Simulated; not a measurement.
# FeCrF6, r2SCAN +U: a self-consistent calculation at fixed positions

Program: an electronic-structure code (development build), plane waves with its own PAW datasets. The cell is a known structure type with other elements put in, then strained and with its atoms displaced. It was generated, and needn't be a real material.

## Input

Lengths are in Å, energies in eV and positions fractional. Keys for the starting density, mixing and convergence are left out.

```yaml
crystal:
  lattice:
    - [2.501799, 4.287047, -0.03536]
    - [-2.482486, 4.275897, 0.023812]
    - [-0.060449, -2.860401, 4.572572]
  atoms:
    - { symbol: Fe, position: [0.575348, 0.488409, 0.503991], spin: 4.0 }
    - { symbol: Cr, position: [0.978299, 0.007424, 0.974758], spin: -3.0 }
    - { symbol: F, position: [0.253369, 0.650494, 0.788698], spin: 0.0 }
    - { symbol: F, position: [0.927537, 0.266628, 0.79379], spin: 0.0 }
    - { symbol: F, position: [0.604917, 0.976776, 0.781083], spin: 0.0 }
    - { symbol: F, position: [0.796184, 0.382066, 0.225713], spin: 0.0 }
    - { symbol: F, position: [0.060084, 0.786548, 0.239842], spin: 0.0 }
    - { symbol: F, position: [0.368293, 0.044103, 0.189739], spin: 0.0 }
kpoints:
  mp_grid: { grid: [5, 5, 4], shift: [0.5, 0.5, 0.0] }
magnetization:
  spin_polarized: true
scf:
  occupations: { method: fermi_dirac }
hamiltonian:
  pseudopotentials: { kind: paw }
  xc: r2scan
  hubbard:
    projectors: atomic
    sites:
      - { species: Cr, l: d, u: 2.85, j: 0.57 }
      - { species: Fe, l: d, u: 5.71, j: 0.52 }
basis:
  ecutwfc: 500
```

## Result

- Free energy: -12726.4735 eV per cell, -1590.8092 eV per atom (its zero depends on the PAW datasets)
- Energy extrapolated to zero smearing: -12726.4727 eV per cell
- Valence electrons: 72
- k-points at the start of the run: 51
- Spin: collinear
- Total spin moment of the cell: about 2.0 μB

Electrons near each atom are the smooth valence density's integral over a sphere (radii in Å: Fe 1.40, Cr 1.40, F 0.96). The spheres may overlap, only waves up to 11 Å⁻¹ are summed, and the values aren't ionic charges. The spin moments are the program's own, from other spheres that don't overlap.

| Atom | Electrons | Spin moment, μB |
|---|---|---|
| Fe 1 | 14.93 | 3.44 |
| Cr 2 | 15.59 | -1.52 |
| F 3 | 6.74 | 0.01 |
| F 4 | 6.82 | -0.01 |
| F 5 | 6.80 | 0.00 |
| F 6 | 6.78 | 0.02 |
| F 7 | 6.71 | -0.01 |
| F 8 | 6.76 | 0.02 |

Long-wave Fourier components of the smooth valence density, as its integral over the cell times exp(-iG·r), in electrons:

| h k l | d, Å | Re | Im |
|---|---|---|---|
| 0 0 1 | 4.568 | 5.96 | 1.96 |
| 0 1 0 | 4.124 | 2.53 | -1.48 |
| 1 0 0 | 4.091 | 3.12 | 6.60 |
| 1 1 -1 | 4.090 | 2.36 | 1.64 |
| 1 0 -1 | 3.688 | 21.7 | -3.36 |
| 1 1 0 | 3.627 | 23.9 | -6.72 |
| 0 1 -1 | 3.610 | 23.1 | -1.35 |
| 0 1 1 | 2.704 | 20.9 | 0.02 |
| 1 1 -2 | 2.678 | 17.6 | -7.30 |
| 1 0 1 | 2.655 | 16.1 | -6.01 |
| 1 -1 0 | 2.492 | -0.47 | -4.94 |
| 2 1 -1 | 2.482 | -1.64 | -5.87 |
| 1 2 -1 | 2.472 | 9.55 | -2.12 |
| 1 0 -2 | 2.337 | -3.44 | 0.29 |

This state isn't known to be the ground state.
